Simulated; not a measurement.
# ErSi2, PBE: a self-consistent calculation at fixed positions

Program: an electronic-structure code (development build), plane waves with its own PAW datasets. The cell is a known structure type with other elements put in, then strained and with its atoms displaced. It was generated, and needn't be a real material.

## Input

Lengths are in Å, energies in eV and positions fractional. Keys for the starting density, mixing and convergence are left out.

```yaml
crystal:
  lattice:
    - [1.861414, 3.224328, -0.009503]
    - [-1.855796, 3.221085, -0.002871]
    - [-0.007662, -0.008255, 4.300671]
  atoms:
    - { symbol: Er, position: [0.009086, 0.954933, 0.001383] }
    - { symbol: Si, position: [0.397255, 0.29099, 0.514199] }
    - { symbol: Si, position: [0.64578, 0.701281, 0.486725] }
kpoints:
  mp_grid: { grid: [6, 6, 4], shift: [0.0, 0.5, 0.0] }
magnetization:
  spin_polarized: false
scf:
  occupations: { method: fermi_dirac }
  lower_state_search: "off"
hamiltonian:
  pseudopotentials: { kind: paw }
  xc: pbe
basis:
  ecutwfc: 420
```

## Result

- Free energy: -13357.6759 eV per cell, -4452.5586 eV per atom (its zero depends on the PAW datasets)
- Energy extrapolated to zero smearing: -13357.4425 eV per cell
- Valence electrons: 30
- k-points at the start of the run: 72
- Spin: not polarised

Electrons near each atom are the smooth valence density's integral over a sphere (radii in Å: Er 1.40, Si 1.40). The spheres may overlap, only waves up to 11 Å⁻¹ are summed, and the values aren't ionic charges.

| Atom | Electrons |
|---|---|
| Er 1 | 20.15 |
| Si 2 | 4.17 |
| Si 3 | 4.17 |

Long-wave Fourier components of the smooth valence density, as its integral over the cell times exp(-iG·r), in electrons:

| h k l | d, Å | Re | Im |
|---|---|---|---|
| 0 0 1 | 4.301 | 13.2 | -0.14 |
| 1 1 0 | 3.223 | 13.5 | 3.58 |
| 1 0 0 | 3.223 | 13.2 | -0.59 |
| 0 1 0 | 3.218 | 13.9 | 4.25 |
| 1 0 -1 | 2.585 | 14.0 | -0.75 |
| 1 1 -1 | 2.584 | 13.5 | 2.95 |
| 0 1 1 | 2.578 | 13.0 | 3.54 |
| 0 1 -1 | 2.575 | 12.6 | 3.75 |
| 1 1 1 | 2.574 | 13.3 | 2.75 |
| 1 0 1 | 2.573 | 14.0 | -1.00 |
| 0 0 2 | 2.150 | 11.4 | -0.19 |
| 2 1 0 | 1.861 | 9.11 | 1.61 |
| 1 2 0 | 1.859 | 7.89 | 4.60 |
| 1 -1 0 | 1.859 | 8.63 | -3.10 |

This state isn't known to be the ground state.
